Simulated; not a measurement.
# I4Tl2Mn2, PBE: a self-consistent calculation at fixed positions

Program: an electronic-structure code (development build), plane waves with its own PAW datasets. The cell is a known structure type with other elements put in, then strained and with its atoms displaced. It was generated, and needn't be a real material.

## Input

Lengths are in Å, energies in eV and positions fractional. Keys for the starting density, mixing and convergence are left out.

```yaml
crystal:
  lattice:
    - [-4.157216, 4.285733, 3.958492]
    - [4.159419, -4.245289, 3.916856]
    - [4.164943, 4.253015, -3.914458]
  atoms:
    - { symbol: I, position: [0.690168, 0.172971, 0.85626] }
    - { symbol: I, position: [0.188671, 0.316298, 0.496618] }
    - { symbol: I, position: [0.310337, 0.80146, 0.140842] }
    - { symbol: I, position: [0.806376, 0.677568, 0.499863] }
    - { symbol: Tl, position: [0.22973, 0.214704, 0.9918] }
    - { symbol: Tl, position: [0.746119, 0.755721, 0.003494] }
    - { symbol: Mn, position: [0.256145, 0.753379, 0.501857] }
    - { symbol: Mn, position: [0.750781, 0.250977, 0.50763] }
kpoints:
  mp_grid: { grid: [3, 3, 3], shift: [0.0, 0.5, 0.5] }
magnetization:
  spin_polarized: false
scf:
  occupations: { method: fermi_dirac }
  lower_state_search: "off"
hamiltonian:
  pseudopotentials: { kind: paw }
  xc: pbe
basis:
  ecutwfc: 420
```

## Result

- Free energy: -60733.4665 eV per cell, -7591.6833 eV per atom (its zero depends on the PAW datasets)
- Energy extrapolated to zero smearing: -60733.0866 eV per cell
- Valence electrons: 124
- k-points at the start of the run: 14
- Spin: not polarised

Electrons near each atom are the smooth valence density's integral over a sphere (radii in Å: I 1.40, Tl 1.40, Mn 1.40). The spheres may overlap, only waves up to 11 Å⁻¹ are summed, and the values aren't ionic charges.

| Atom | Electrons |
|---|---|
| I 1 | 15.05 |
| I 2 | 15.03 |
| I 3 | 15.04 |
| I 4 | 15.04 |
| Tl 5 | 11.13 |
| Tl 6 | 11.12 |
| Mn 7 | 13.90 |
| Mn 8 | 13.88 |

Long-wave Fourier components of the smooth valence density, as its integral over the cell times exp(-iG·r), in electrons:

| h k l | d, Å | Re | Im |
|---|---|---|---|
| 0 0 1 | 5.966 | -16.4 | 0.96 |
| 1 -1 0 | 5.955 | -14.3 | 2.17 |
| 1 0 0 | 5.819 | 0.43 | 0.27 |
| 0 1 -1 | 5.759 | 0.14 | -0.73 |
| 0 1 0 | 5.722 | 2.01 | 0.93 |
| 1 0 -1 | 5.719 | 5.37 | -0.18 |
| 1 -1 1 | 4.269 | 8.66 | 0.10 |
| 1 -1 -1 | 4.162 | 9.17 | 1.60 |
| 1 1 -1 | 3.938 | 8.07 | -0.22 |
| 1 0 1 | 3.436 | -28.5 | -0.25 |
| 2 -1 0 | 3.431 | 28.6 | -0.44 |
| 0 1 -2 | 3.411 | -29.9 | -1.23 |
| 1 -2 1 | 3.408 | 34.1 | -2.04 |
| 0 1 1 | 3.388 | 33.3 | 2.46 |

This state isn't known to be the ground state.
